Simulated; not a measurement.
# Y2Al2Ir6, a composed functional: a self-consistent calculation at fixed positions

Program: an electronic-structure code (development build), plane waves with its own PAW datasets. The cell is a known structure type with other elements put in, at an estimated volume. It was generated, and needn't be a real material.

## Input

Lengths are in Å, energies in eV and positions fractional. Keys for the starting density, mixing and convergence are left out.

```yaml
crystal:
  lattice:
    - [2.052569, 3.55515, 0.0]
    - [-2.052569, 3.55515, 0.0]
    - [0.0, 0.0, 11.73534]
  atoms:
    - { symbol: "Y", position: [0.0, 0.0, 0.0] }
    - { symbol: "Y", position: [0.0, 0.0, 0.5] }
    - { symbol: Al, position: [0.3333, 0.3334, 0.25] }
    - { symbol: Al, position: [0.6666, 0.6667, 0.75] }
    - { symbol: Ir, position: [0.0, 0.0, 0.25] }
    - { symbol: Ir, position: [0.0, 0.0, 0.75] }
    - { symbol: Ir, position: [0.3333, 0.3334, 0.077] }
    - { symbol: Ir, position: [0.6666, 0.6667, 0.577] }
    - { symbol: Ir, position: [0.3333, 0.3334, 0.423] }
    - { symbol: Ir, position: [0.6667, 0.6667, 0.923] }
kpoints:
  mp_grid: { grid: [3, 3, 1], shift: [0, 0, 0] }
magnetization:
  spin_polarized: false
scf:
  occupations: { method: cold, width: 0.0327 }
hamiltonian:
  pseudopotentials: { kind: paw }
  xc: { preset: r2scan0, exx: 0.172 }
basis:
  ecutwfc: 500
```

## Result

The hybrid ran on the mesh above. Its free energy and density were then corrected to a 5×5×2 mesh, by adding the change that an r2SCAN run showed between the two meshes.

- Free energy: -80467.7912 eV per cell, -8046.7791 eV per atom (its zero depends on the PAW datasets)
- Valence electrons: 130
- k-points at the start of the run: 5
- Spin: not polarised

Electrons near each atom are the smooth valence density's integral over a sphere (radii in Å: Y 1.40, Al 1.40, Ir 1.40). The spheres may overlap, only waves up to 11 Å⁻¹ are summed, and the values aren't ionic charges.

| Atom | Electrons |
|---|---|
| Y 1 | 9.75 |
| Y 2 | 9.75 |
| Al 3 | 4.39 |
| Al 4 | 4.39 |
| Ir 5 | 16.09 |
| Ir 6 | 16.09 |
| Ir 7 | 16.46 |
| Ir 8 | 16.46 |
| Ir 9 | 16.46 |
| Ir 10 | 16.46 |

Long-wave Fourier components of the smooth valence density, as its integral over the cell times exp(-iG·r), in electrons:

| h k l | d, Å | Re | Im |
|---|---|---|---|
| 0 0 2 | 5.868 | 17.5 | 0.00 |
| 0 1 0 | 3.555 | 11.5 | 0.01 |
| 1 0 0 | 3.555 | 11.5 | 0.00 |
| 1 1 0 | 3.555 | 11.5 | 0.00 |
| 0 1 1 | 3.402 | -19.5 | 0.01 |
| 0 1 -1 | 3.402 | 19.5 | -0.01 |
| 1 0 1 | 3.402 | -19.5 | 0.00 |
| 1 0 -1 | 3.402 | 19.5 | 0.01 |
| 1 1 1 | 3.402 | 19.5 | 0.00 |
| 1 1 -1 | 3.402 | -19.5 | 0.01 |
| 0 1 2 | 3.041 | -20.4 | 0.00 |
| 0 1 -2 | 3.041 | -20.4 | 0.00 |
| 1 0 2 | 3.041 | -20.3 | 0.00 |
| 1 0 -2 | 3.041 | -20.3 | -0.01 |

This state isn't known to be the ground state.
